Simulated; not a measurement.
# YCl2F2, PBE: a self-consistent calculation at fixed positions

Program: an electronic-structure code (development build), plane waves with its own PAW datasets. The system is an isolated atom, molecule or cluster in a periodic box.

## Input

Lengths are in Å, energies in eV and positions fractional. Keys for the starting density, mixing and convergence are left out.

```yaml
crystal:
  lattice:
    - [12.856993, 0.0, 0.0]
    - [0.0, 12.856993, 0.0]
    - [0.0, 0.0, 12.856993]
  atoms:
    - { symbol: "Y", position: [0.5, 0.5, 0.5], spin: 3.0 }
    - { symbol: Cl, position: [0.727590768, 0.5, 0.5] }
    - { symbol: Cl, position: [0.5, 0.727590768, 0.5] }
    - { symbol: F, position: [0.312830341, 0.5, 0.5] }
    - { symbol: F, position: [0.5, 0.312830341, 0.5] }
kpoints:
  mp_grid: { grid: [1, 1, 1], shift: [0.0, 0.0, 0.0] }
magnetization:
  spin_polarized: true
scf:
  occupations: { method: gaussian, width: 0.193 }
  lower_state_search: "off"
hamiltonian:
  pseudopotentials: { kind: paw }
  xc: pbe
basis:
  ecutwfc: 420
```

## Result

- Free energy: -7626.5658 eV per cell, -1525.3132 eV per atom (its zero depends on the PAW datasets)
- Valence electrons: 39
- Spin: collinear
- Total spin moment of the cell: about -1.0 μB

Electrons near each atom are the smooth valence density's integral over a sphere (radii in Å: Y 1.40, Cl 1.28, F 0.96). The spheres may overlap, only waves up to 11 Å⁻¹ are summed, and the values aren't ionic charges. The spin moments are the program's own, from other spheres that don't overlap.

| Atom | Electrons | Spin moment, μB |
|---|---|---|
| Y 1 | 8.46 | 0.01 |
| Cl 2 | 6.01 | -0.33 |
| Cl 3 | 6.01 | -0.33 |
| F 4 | 6.56 | -0.12 |
| F 5 | 6.56 | -0.12 |

Long-wave Fourier components of the smooth valence density, as its integral over the cell times exp(-iG·r), in electrons:

| h k l | d, Å | Re | Im |
|---|---|---|---|
| 0 0 1 | 12.857 | -37.8 | 0.00 |
| 0 1 0 | 12.857 | -27.3 | 0.16 |
| 1 0 0 | 12.857 | -27.3 | 0.16 |
| 0 1 1 | 9.091 | 26.5 | 0.01 |
| 0 1 -1 | 9.091 | 26.5 | 0.01 |
| 1 0 1 | 9.091 | 26.5 | 0.01 |
| 1 0 -1 | 9.091 | 26.5 | 0.01 |
| 1 1 0 | 9.091 | 16.3 | 0.01 |
| 1 -1 0 | 9.091 | 16.3 | 0.00 |
| 1 1 1 | 7.423 | -15.9 | -0.33 |
| 1 1 -1 | 7.423 | -15.9 | -0.33 |
| 1 -1 1 | 7.423 | -15.9 | 0.00 |
| 1 -1 -1 | 7.423 | -15.9 | 0.00 |
| 0 0 2 | 6.428 | 34.5 | 0.00 |

This state isn't known to be the ground state.
